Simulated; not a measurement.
# Ni3Ga3Tm3, a composed functional +U: a self-consistent calculation at fixed positions

Program: an electronic-structure code (development build), plane waves with its own PAW datasets. The cell is a known structure type with other elements put in, then strained and with its atoms displaced. It was generated, and needn't be a real material.

## Input

Lengths are in Å, energies in eV and positions fractional. Keys for the starting density, mixing and convergence are left out.

```yaml
crystal:
  lattice:
    - [3.783884, 6.226595, -0.064127]
    - [-3.70459, 6.180814, -0.064243]
    - [5.4e-05, -0.034528, 3.431633]
  atoms:
    - { symbol: Ni, position: [0.002717, 0.024029, 0.442021] }
    - { symbol: Ni, position: [0.32242, 0.361444, 0.989317] }
    - { symbol: Ni, position: [0.648753, 0.685423, 0.95816] }
    - { symbol: Ga, position: [0.325344, 0.643, 0.018285] }
    - { symbol: Ga, position: [0.759035, 0.982005, 0.986098] }
    - { symbol: Ga, position: [0.010886, 0.25218, 0.988697] }
    - { symbol: Tm, position: [0.669746, 0.354334, 0.447467] }
    - { symbol: Tm, position: [0.376541, 0.003625, 0.575771] }
    - { symbol: Tm, position: [0.992555, 0.611849, 0.463056] }
kpoints:
  mp_grid: { grid: [3, 3, 5], shift: [0.5, 0.0, 0.0] }
magnetization:
  spin_polarized: false
scf:
  occupations: { method: fermi_dirac, width: 0.059 }
hamiltonian:
  pseudopotentials: { kind: paw }
  xc: { exchange: r2scan, correlation: pbe }
  hubbard:
    projectors: all-electron-ortho-atomic
    sites:
      - { species: Ni, l: d, u_eff: 4.99 }
      - { species: Tm, l: f, u_eff: 5.58 }
basis:
  ecutwfc: 500
```

## Result

- Free energy: -67653.1823 eV per cell, -7517.0203 eV per atom (its zero depends on the PAW datasets)
- Energy extrapolated to zero smearing: -67653.1203 eV per cell
- Valence electrons: 162
- k-points at the start of the run: 23
- Spin: not polarised

Electrons near each atom are the smooth valence density's integral over a sphere (radii in Å: Ni 1.38, Ga 1.40, Tm 1.40). The spheres may overlap, only waves up to 11 Å⁻¹ are summed, and the values aren't ionic charges.

| Atom | Electrons |
|---|---|
| Ni 1 | 17.91 |
| Ni 2 | 17.98 |
| Ni 3 | 17.76 |
| Ga 4 | 12.40 |
| Ga 5 | 12.13 |
| Ga 6 | 12.35 |
| Tm 7 | 20.92 |
| Tm 8 | 20.86 |
| Tm 9 | 20.80 |

Eigenvalues of the Hubbard occupation matrices (for one spin):

- Ni 1 3d: 0.85 0.89 0.92 0.93 0.94
- Ni 2 3d: 0.86 0.90 0.91 0.92 0.94
- Ni 3 3d: 0.87 0.89 0.90 0.93 0.94
- Tm 7 4f: 0.15 1.00 1.00 1.00 1.00 1.00 1.00
- Tm 8 4f: 0.17 1.00 1.00 1.00 1.00 1.00 1.00
- Tm 9 4f: 0.16 1.00 1.00 1.00 1.00 1.00 1.00

Long-wave Fourier components of the smooth valence density, as its integral over the cell times exp(-iG·r), in electrons:

| h k l | d, Å | Re | Im |
|---|---|---|---|
| 1 0 0 | 6.446 | 2.41 | 3.22 |
| 0 1 0 | 6.375 | -4.39 | -4.71 |
| 1 1 0 | 6.202 | 0.22 | -4.22 |
| 1 -1 0 | 3.744 | 10.2 | -2.00 |
| 2 1 0 | 3.639 | 10.7 | 22.2 |
| 1 2 0 | 3.601 | 2.12 | -33.8 |
| 0 0 1 | 3.431 | -2.90 | -1.63 |
| 2 0 0 | 3.223 | 3.58 | 8.64 |
| 0 2 0 | 3.188 | 13.7 | -8.42 |
| 2 2 0 | 3.101 | 7.31 | -2.97 |
| 1 0 -1 | 3.042 | -25.5 | 7.66 |
| 0 1 -1 | 3.035 | -13.5 | -2.71 |
| 1 1 -1 | 3.029 | -17.7 | 23.2 |
| 1 0 1 | 3.016 | -13.7 | -17.6 |

This state isn't known to be the ground state.
